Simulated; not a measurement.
# Cl6Br2, HSE06: a self-consistent calculation at fixed positions

Program: an electronic-structure code (development build), plane waves with its own PAW datasets. The cell is a known structure type with other elements put in, at an estimated volume. It was generated, and needn't be a real material.

## Input

Lengths are in Å, energies in eV and positions fractional. Keys for the starting density, mixing and convergence are left out.

```yaml
crystal:
  lattice:
    - [3.162829, 5.473181, 0.0]
    - [3.162829, -5.473181, 0.0]
    - [2.059347, 0.0, -6.24517]
  atoms:
    - { symbol: Cl, position: [0.42689, 0.06951, 0.2248] }
    - { symbol: Cl, position: [0.93049, 0.57311, 0.7752] }
    - { symbol: Cl, position: [0.57311, 0.93049, 0.7752] }
    - { symbol: Cl, position: [0.06951, 0.42689, 0.2248] }
    - { symbol: Cl, position: [0.2147, 0.2147, 0.7737] }
    - { symbol: Cl, position: [0.7853, 0.7853, 0.2263] }
    - { symbol: Br, position: [0.1662, 0.8338, 0.0] }
    - { symbol: Br, position: [0.8338, 0.1662, 0.0] }
kpoints:
  mp_grid: { grid: [2, 2, 2], shift: [0, 0, 0] }
magnetization:
  spin_polarized: false
scf:
  occupations: { method: fermi_dirac }
hamiltonian:
  pseudopotentials: { kind: paw }
  xc: hse06
total_charge: 1
basis:
  ecutwfc: 420
```

## Result

The hybrid ran on the mesh above. Its free energy and density were then corrected to a 4×4×3 mesh, by adding the change that a PBE run showed between the two meshes.

- Free energy: -12045.8350 eV per cell, -1505.7294 eV per atom (its zero depends on the PAW datasets)
- Valence electrons: 55
- k-points at the start of the run: 6
- Spin: not polarised

Electrons near each atom are the smooth valence density's integral over a sphere (radii in Å: Cl 1.28, Br 1.40). The spheres may overlap, only waves up to 11 Å⁻¹ are summed, and the values aren't ionic charges.

| Atom | Electrons |
|---|---|
| Cl 1 | 6.06 |
| Cl 2 | 6.06 |
| Cl 3 | 6.06 |
| Cl 4 | 6.06 |
| Cl 5 | 6.06 |
| Cl 6 | 6.06 |
| Br 7 | 5.88 |
| Br 8 | 5.88 |

Long-wave Fourier components of the smooth valence density, as its integral over the cell times exp(-iG·r), in electrons:

| h k l | d, Å | Re | Im |
|---|---|---|---|
| 0 0 1 | 6.245 | 16.3 | 0.00 |
| 1 -1 0 | 5.473 | -7.70 | 0.00 |
| 1 0 0 | 5.266 | 7.39 | 0.00 |
| 0 1 0 | 5.266 | 7.39 | 0.00 |
| 0 1 1 | 4.714 | 5.95 | 0.00 |
| 1 0 1 | 4.714 | 5.95 | 0.00 |
| 1 -1 -1 | 4.116 | -4.34 | 0.00 |
| 1 -1 1 | 4.116 | -4.34 | 0.00 |
| 1 0 -1 | 3.572 | 2.71 | 0.00 |
| 0 1 -1 | 3.572 | 2.71 | 0.00 |
| 0 0 2 | 3.123 | -15.0 | 0.00 |
| 2 -1 0 | 3.119 | -4.04 | 0.00 |
| 1 -2 0 | 3.119 | -4.04 | 0.00 |
| 1 1 1 | 3.115 | 4.95 | 0.00 |

This state isn't known to be the ground state.
